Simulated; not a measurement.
# Bi4H2Au2, r2SCAN: a self-consistent calculation at fixed positions

Program: an electronic-structure code (development build), plane waves with its own PAW datasets. The cell is a known structure type with other elements put in, at an estimated volume. It was generated, and needn't be a real material.

## Input

Lengths are in Å, energies in eV and positions fractional. Keys for the starting density, mixing and convergence are left out.

```yaml
crystal:
  lattice:
    - [4.306333, 0.0, 0.0]
    - [0.0, 4.306333, 0.0]
    - [0.0, 0.0, 9.246636]
  atoms:
    - { symbol: Bi, position: [0.25, 0.25, 0.8189] }
    - { symbol: Bi, position: [0.75, 0.75, 0.1811] }
    - { symbol: H, position: [0.75, 0.75, 0.7615] }
    - { symbol: H, position: [0.25, 0.25, 0.2385] }
    - { symbol: Bi, position: [0.75, 0.25, 0.5] }
    - { symbol: Bi, position: [0.25, 0.75, 0.5] }
    - { symbol: Au, position: [0.75, 0.25, 0.0] }
    - { symbol: Au, position: [0.25, 0.75, 0.0] }
kpoints:
  mp_grid: { grid: [4, 4, 2], shift: [0.0, 0.0, 0.5] }
magnetization:
  spin_polarized: false
scf:
  occupations: { method: fermi_dirac }
  lower_state_search: "off"
hamiltonian:
  pseudopotentials: { kind: paw }
  xc: r2scan
basis:
  ecutwfc: 500
```

## Result

- Free energy: -75997.2763 eV per cell, -9499.6595 eV per atom (its zero depends on the PAW datasets)
- Energy extrapolated to zero smearing: -75997.1743 eV per cell
- Valence electrons: 100
- k-points at the start of the run: 6
- Spin: not polarised

Electrons near each atom are the smooth valence density's integral over a sphere (radii in Å: Bi 1.40, H 0.66, Au 1.40). The spheres may overlap, only waves up to 11 Å⁻¹ are summed, and the values aren't ionic charges.

| Atom | Electrons |
|---|---|
| Bi 1 | 12.87 |
| Bi 2 | 12.87 |
| H 3 | 0.51 |
| H 4 | 0.51 |
| Bi 5 | 12.83 |
| Bi 6 | 12.83 |
| Au 7 | 18.01 |
| Au 8 | 18.01 |

Long-wave Fourier components of the smooth valence density, as its integral over the cell times exp(-iG·r), in electrons:

| h k l | d, Å | Re | Im |
|---|---|---|---|
| 0 0 1 | 9.247 | 20.0 | 0.00 |
| 0 0 2 | 4.623 | 36.7 | 0.00 |
| 0 1 1 | 3.904 | 16.3 | 0.00 |
| 0 1 -1 | 3.904 | -16.3 | 0.00 |
| 1 0 1 | 3.904 | 16.3 | 0.00 |
| 1 0 -1 | 3.904 | -16.3 | 0.00 |
| 0 1 2 | 3.151 | 12.3 | 0.00 |
| 0 1 -2 | 3.151 | -12.3 | 0.00 |
| 1 0 2 | 3.151 | 12.3 | 0.00 |
| 1 0 -2 | 3.151 | -12.3 | 0.00 |
| 0 0 3 | 3.082 | -8.14 | 0.00 |
| 1 1 0 | 3.045 | 22.3 | 0.00 |
| 1 -1 0 | 3.045 | -22.3 | 0.00 |
| 1 1 1 | 2.892 | 1.20 | 0.00 |

This state isn't known to be the ground state.
